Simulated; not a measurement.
# Y4Re8, PBE: a self-consistent calculation at fixed positions

Program: an electronic-structure code (development build), plane waves with its own PAW datasets. The cell is disordered. It was generated, and needn't be a real material.

## Input

Lengths are in Å, energies in eV and positions fractional. Keys for the starting density, mixing and convergence are left out.

```yaml
crystal:
  lattice:
    - [6.00697, 0.169989, 0.323385]
    - [-0.114249, 6.335571, -0.820483]
    - [0.853925, -1.255402, 7.035921]
  atoms:
    - { symbol: "Y", position: [0.466836, 0.485942, 0.145966] }
    - { symbol: "Y", position: [0.050218, 0.46267, 0.814137] }
    - { symbol: "Y", position: [0.226317, 0.767398, 0.5643] }
    - { symbol: "Y", position: [0.944426, 0.494846, 0.259231] }
    - { symbol: Re, position: [0.208307, 0.126368, 0.960716] }
    - { symbol: Re, position: [0.664128, 0.916599, 0.196146] }
    - { symbol: Re, position: [0.677951, 0.419159, 0.602157] }
    - { symbol: Re, position: [0.454311, 0.755137, 0.88915] }
    - { symbol: Re, position: [0.097867, 0.92139, 0.233042] }
    - { symbol: Re, position: [0.775848, 0.116437, 0.920319] }
    - { symbol: Re, position: [0.759415, 0.907737, 0.542433] }
    - { symbol: Re, position: [0.346647, 0.169493, 0.478982] }
kpoints:
  mp_grid: { grid: [3, 3, 3], shift: [0.0, 0.0, 0.5] }
magnetization:
  spin_polarized: false
scf:
  occupations: { method: fermi_dirac }
  lower_state_search: "off"
hamiltonian:
  pseudopotentials: { kind: paw }
  xc: pbe
basis:
  ecutwfc: 420
```

## Result

- Free energy: -102328.9428 eV per cell, -8527.4119 eV per atom (its zero depends on the PAW datasets)
- Energy extrapolated to zero smearing: -102328.6939 eV per cell
- Valence electrons: 164
- k-points at the start of the run: 14
- Spin: not polarised

Electrons near each atom are the smooth valence density's integral over a sphere (radii in Å: Y 1.40, Re 1.40). The spheres may overlap, only waves up to 11 Å⁻¹ are summed, and the values aren't ionic charges.

| Atom | Electrons |
|---|---|
| Y 1 | 9.13 |
| Y 2 | 9.08 |
| Y 3 | 9.08 |
| Y 4 | 9.18 |
| Re 5 | 13.62 |
| Re 6 | 13.60 |
| Re 7 | 13.39 |
| Re 8 | 13.60 |
| Re 9 | 13.56 |
| Re 10 | 13.53 |
| Re 11 | 13.44 |
| Re 12 | 13.49 |

Long-wave Fourier components of the smooth valence density, as its integral over the cell times exp(-iG·r), in electrons:

| h k l | d, Å | Re | Im |
|---|---|---|---|
| 0 0 1 | 6.759 | 4.15 | -2.32 |
| 0 1 0 | 6.084 | 21.6 | 2.85 |
| 1 0 0 | 5.925 | -5.68 | 3.69 |
| 0 1 -1 | 5.419 | -2.47 | 7.02 |
| 1 0 1 | 4.901 | 0.00 | -11.3 |
| 1 1 0 | 4.370 | -0.06 | -4.73 |
| 1 -1 1 | 4.191 | -10.4 | 13.4 |
| 1 -1 0 | 4.130 | 2.80 | 3.79 |
| 1 0 -1 | 4.113 | 3.43 | -0.44 |
| 0 1 1 | 3.961 | 11.6 | -12.2 |
| 1 1 -1 | 3.831 | -2.84 | -17.8 |
| 1 1 1 | 3.528 | 13.8 | -6.85 |
| 0 1 -2 | 3.433 | 7.77 | -22.8 |
| 0 0 2 | 3.380 | 10.6 | -2.71 |

This state isn't known to be the ground state.
